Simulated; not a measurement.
# Se4Co2NiK2Cr2Mn2, LDA: a self-consistent calculation at fixed positions

Program: an electronic-structure code (development build), plane waves with its own PAW datasets. The cell is a stack of two films. It was generated, and needn't be a real material.

## Input

Lengths are in Å, energies in eV and positions fractional. Keys for the starting density, mixing and convergence are left out.

```yaml
crystal:
  lattice:
    - [6.912997, 0.075863, -0.191124]
    - [0.043615, 3.885302, -0.098599]
    - [-0.297334, -0.266807, 10.852467]
  atoms:
    - { symbol: Se, position: [0.708287, 0.799968, 0.052125] }
    - { symbol: Se, position: [0.855119, 0.303017, 0.270266] }
    - { symbol: Se, position: [0.189316, 0.308005, 0.065263] }
    - { symbol: Se, position: [0.374468, 0.814926, 0.258929] }
    - { symbol: Co, position: [0.53748, 0.285272, 0.140217] }
    - { symbol: Co, position: [0.009278, 0.783016, 0.164639] }
    - { symbol: Ni, position: [0.516697, 0.306783, 0.365142] }
    - { symbol: K, position: [0.904598, 0.998268, 0.829831] }
    - { symbol: K, position: [0.582561, 0.516051, 0.59511] }
    - { symbol: Cr, position: [0.456136, 0.012504, 0.832887] }
    - { symbol: Cr, position: [0.051128, 0.498763, 0.586405] }
    - { symbol: Mn, position: [0.234422, 0.003428, 0.591] }
    - { symbol: Mn, position: [0.23808, 0.507013, 0.836432] }
kpoints:
  mp_grid: { grid: [3, 5, 2], shift: [0.5, 0.5, 0.0] }
magnetization:
  spin_polarized: false
scf:
  occupations: { method: fermi_dirac }
  lower_state_search: "off"
hamiltonian:
  pseudopotentials: { kind: paw }
  xc: lda
basis:
  ecutwfc: 420
```

## Result

- Free energy: -54741.0289 eV per cell, -4210.8484 eV per atom (its zero depends on the PAW datasets)
- Energy extrapolated to zero smearing: -54740.7543 eV per cell
- Valence electrons: 192
- k-points at the start of the run: 16
- Spin: not polarised

Electrons near each atom are the smooth valence density's integral over a sphere (radii in Å: Se 1.40, Co 1.39, Ni 1.38, K 1.40, Cr 1.40, Mn 1.40). The spheres may overlap, only waves up to 11 Å⁻¹ are summed, and the values aren't ionic charges.

| Atom | Electrons |
|---|---|
| Se 1 | 15.02 |
| Se 2 | 14.90 |
| Se 3 | 14.95 |
| Se 4 | 14.97 |
| Co 5 | 16.66 |
| Co 6 | 16.59 |
| Ni 7 | 17.46 |
| K 8 | 7.93 |
| K 9 | 7.95 |
| Cr 10 | 13.00 |
| Cr 11 | 13.14 |
| Mn 12 | 14.31 |
| Mn 13 | 14.25 |

Long-wave Fourier components of the smooth valence density, as its integral over the cell times exp(-iG·r), in electrons:

| h k l | d, Å | Re | Im |
|---|---|---|---|
| 0 0 1 | 10.830 | 20.9 | -30.9 |
| 1 0 0 | 6.904 | -14.2 | -20.7 |
| 1 0 -1 | 5.970 | -20.0 | -4.35 |
| 1 0 1 | 5.684 | 23.3 | 15.8 |
| 0 0 2 | 5.415 | -21.5 | -27.1 |
| 1 0 -2 | 4.378 | 8.02 | 24.6 |
| 1 0 2 | 4.153 | 2.55 | -23.5 |
| 0 1 0 | 3.881 | -5.12 | -14.2 |
| 0 1 -1 | 3.712 | 19.1 | 3.31 |
| 0 0 3 | 3.610 | -20.0 | 13.8 |
| 0 1 1 | 3.598 | -1.31 | 13.8 |
| 2 0 0 | 3.452 | 17.3 | -5.81 |
| 1 1 0 | 3.413 | -6.62 | 18.7 |
| 1 -1 0 | 3.354 | -7.09 | -17.4 |

This state isn't known to be the ground state.
